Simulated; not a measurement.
# In4Ni2S8, a composed functional: a self-consistent calculation at fixed positions

Program: an electronic-structure code (development build), plane waves with its own PAW datasets. The cell is strained, with displaced atoms. It was generated, and needn't be a real material.

## Input

Lengths are in Å, energies in eV and positions fractional. Keys for the starting density, mixing and convergence are left out.

```yaml
crystal:
  lattice:
    - [-0.001396, 5.283254, 5.270945]
    - [5.252328, 0.05634, 5.213209]
    - [5.260128, 5.233318, 0.04854]
  atoms:
    - { symbol: In, position: [0.636061, 0.612419, 0.652383] }
    - { symbol: In, position: [0.135321, 0.614712, 0.629603] }
    - { symbol: In, position: [0.618552, 0.655804, 0.090179] }
    - { symbol: In, position: [0.598865, 0.12766, 0.618599] }
    - { symbol: Ni, position: [0.02507, 0.977352, 0.985394] }
    - { symbol: Ni, position: [0.23704, 0.212747, 0.288681] }
    - { symbol: S, position: [0.363437, 0.363717, 0.413242] }
    - { symbol: S, position: [0.408927, 0.849684, 0.874831] }
    - { symbol: S, position: [0.383656, 0.417189, 0.846317] }
    - { symbol: S, position: [0.885669, 0.424514, 0.843943] }
    - { symbol: S, position: [0.861825, 0.384533, 0.408211] }
    - { symbol: S, position: [0.876209, 0.854439, 0.874066] }
    - { symbol: S, position: [0.419321, 0.828694, 0.35737] }
    - { symbol: S, position: [0.863215, 0.905996, 0.405693] }
kpoints:
  mp_grid: { grid: [3, 3, 3], shift: [0.5, 0.0, 0.5] }
magnetization:
  spin_polarized: false
scf:
  occupations: { method: gaussian, width: 0.0344 }
  lower_state_search: "off"
hamiltonian:
  pseudopotentials: { kind: paw }
  xc: { exchange: rpw86, correlation: vwn5 }
basis:
  ecutwfc: 420
```

## Result

- Free energy: -42070.6857 eV per cell, -3005.0490 eV per atom (its zero depends on the PAW datasets)
- Energy extrapolated to zero smearing: -42070.6764 eV per cell
- Valence electrons: 136
- k-points at the start of the run: 14
- Spin: not polarised

Electrons near each atom are the smooth valence density's integral over a sphere (radii in Å: In 1.40, Ni 1.38, S 1.32). The spheres may overlap, only waves up to 11 Å⁻¹ are summed, and the values aren't ionic charges.

| Atom | Electrons |
|---|---|
| In 1 | 11.78 |
| In 2 | 11.73 |
| In 3 | 11.82 |
| In 4 | 11.72 |
| Ni 5 | 17.23 |
| Ni 6 | 17.28 |
| S 7 | 5.53 |
| S 8 | 5.73 |
| S 9 | 5.48 |
| S 10 | 5.63 |
| S 11 | 5.38 |
| S 12 | 5.48 |
| S 13 | 5.50 |
| S 14 | 5.48 |

Long-wave Fourier components of the smooth valence density, as its integral over the cell times exp(-iG·r), in electrons:

| h k l | d, Å | Re | Im |
|---|---|---|---|
| 1 0 0 | 6.087 | -0.91 | -3.06 |
| 1 1 1 | 6.085 | 0.73 | -2.51 |
| 0 0 1 | 6.009 | -3.17 | 7.18 |
| 0 1 0 | 5.997 | 1.92 | 5.06 |
| 0 1 1 | 5.257 | -1.77 | 4.35 |
| 1 0 1 | 5.229 | -2.46 | 1.69 |
| 1 1 0 | 5.217 | -3.23 | -5.18 |
| 2 1 1 | 3.732 | 28.9 | 5.95 |
| 1 1 2 | 3.710 | 30.0 | 3.50 |
| 1 0 -1 | 3.706 | 28.2 | 3.35 |
| 1 -1 0 | 3.705 | 29.3 | -3.23 |
| 1 2 1 | 3.700 | 28.5 | 1.91 |
| 0 1 -1 | 3.656 | 28.7 | 19.7 |
| 1 -1 -1 | 3.173 | 20.6 | 18.4 |

This state isn't known to be the ground state.
